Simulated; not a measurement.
# Eu4Hg8, PBE: a self-consistent calculation at fixed positions

Program: an electronic-structure code (development build), plane waves with its own PAW datasets. The cell is strained, with displaced atoms. It was generated, and needn't be a real material.

## Input

Lengths are in Å, energies in eV and positions fractional. Keys for the starting density, mixing and convergence are left out.

```yaml
crystal:
  lattice:
    - [7.483741, 4.355676, 3.811115]
    - [-2.525289, 4.441331, 3.773398]
    - [2.553406, -4.220407, 3.535607]
  atoms:
    - { symbol: Eu, position: [0.018135, 0.025504, 0.019257] }
    - { symbol: Eu, position: [0.030238, 0.512574, 0.536618] }
    - { symbol: Eu, position: [0.490116, 0.483283, 0.018413] }
    - { symbol: Eu, position: [0.488061, 0.017556, 0.575079] }
    - { symbol: Hg, position: [0.182161, 0.908903, 0.412524] }
    - { symbol: Hg, position: [0.198839, 0.433668, 0.909711] }
    - { symbol: Hg, position: [0.702195, 0.406157, 0.365169] }
    - { symbol: Hg, position: [0.67772, 0.909331, 0.919334] }
    - { symbol: Hg, position: [0.330153, 0.146058, 0.107185] }
    - { symbol: Hg, position: [0.303586, 0.603082, 0.626024] }
    - { symbol: Hg, position: [0.826958, 0.603494, 0.072491] }
    - { symbol: Hg, position: [0.84277, 0.03601, 0.528584] }
kpoints:
  mp_grid: { grid: [2, 3, 4], shift: [0.0, 0.5, 0.0] }
magnetization:
  spin_polarized: false
scf:
  occupations: { method: fermi_dirac }
  lower_state_search: "off"
hamiltonian:
  pseudopotentials: { kind: paw }
  xc: pbe
basis:
  ecutwfc: 420
```

## Result

- Free energy: -145550.1717 eV per cell, -12129.1810 eV per atom (its zero depends on the PAW datasets)
- Energy extrapolated to zero smearing: -145548.4233 eV per cell
- Valence electrons: 228
- k-points at the start of the run: 14
- Spin: not polarised

Electrons near each atom are the smooth valence density's integral over a sphere (radii in Å: Eu 1.40, Hg 1.40). The spheres may overlap, only waves up to 11 Å⁻¹ are summed, and the values aren't ionic charges.

| Atom | Electrons |
|---|---|
| Eu 1 | 14.74 |
| Eu 2 | 14.76 |
| Eu 3 | 14.74 |
| Eu 4 | 14.75 |
| Hg 5 | 18.65 |
| Hg 6 | 18.86 |
| Hg 7 | 18.63 |
| Hg 8 | 18.65 |
| Hg 9 | 18.73 |
| Hg 10 | 18.83 |
| Hg 11 | 18.69 |
| Hg 12 | 18.61 |

Long-wave Fourier components of the smooth valence density, as its integral over the cell times exp(-iG·r), in electrons:

| h k l | d, Å | Re | Im |
|---|---|---|---|
| 1 0 0 | 8.586 | 3.40 | -8.80 |
| 1 1 0 | 5.739 | -4.51 | 16.0 |
| 0 1 0 | 5.661 | -1.40 | 1.21 |
| 1 0 1 | 5.534 | 2.09 | -2.14 |
| 0 0 1 | 5.409 | 5.03 | -1.06 |
| 0 1 -1 | 5.016 | 0.33 | -4.88 |
| 1 -1 1 | 4.359 | -3.26 | -12.1 |
| 1 1 -1 | 4.303 | -3.02 | 13.6 |
| 2 0 0 | 4.293 | -33.1 | 3.94 |
| 2 1 0 | 4.202 | 16.1 | -5.10 |
| 2 0 1 | 4.143 | 3.27 | 7.89 |
| 1 -1 0 | 4.111 | 6.25 | -0.48 |
| 1 0 -1 | 3.989 | -20.1 | 6.14 |
| 1 1 1 | 3.650 | -68.7 | -9.88 |

This state isn't known to be the ground state.
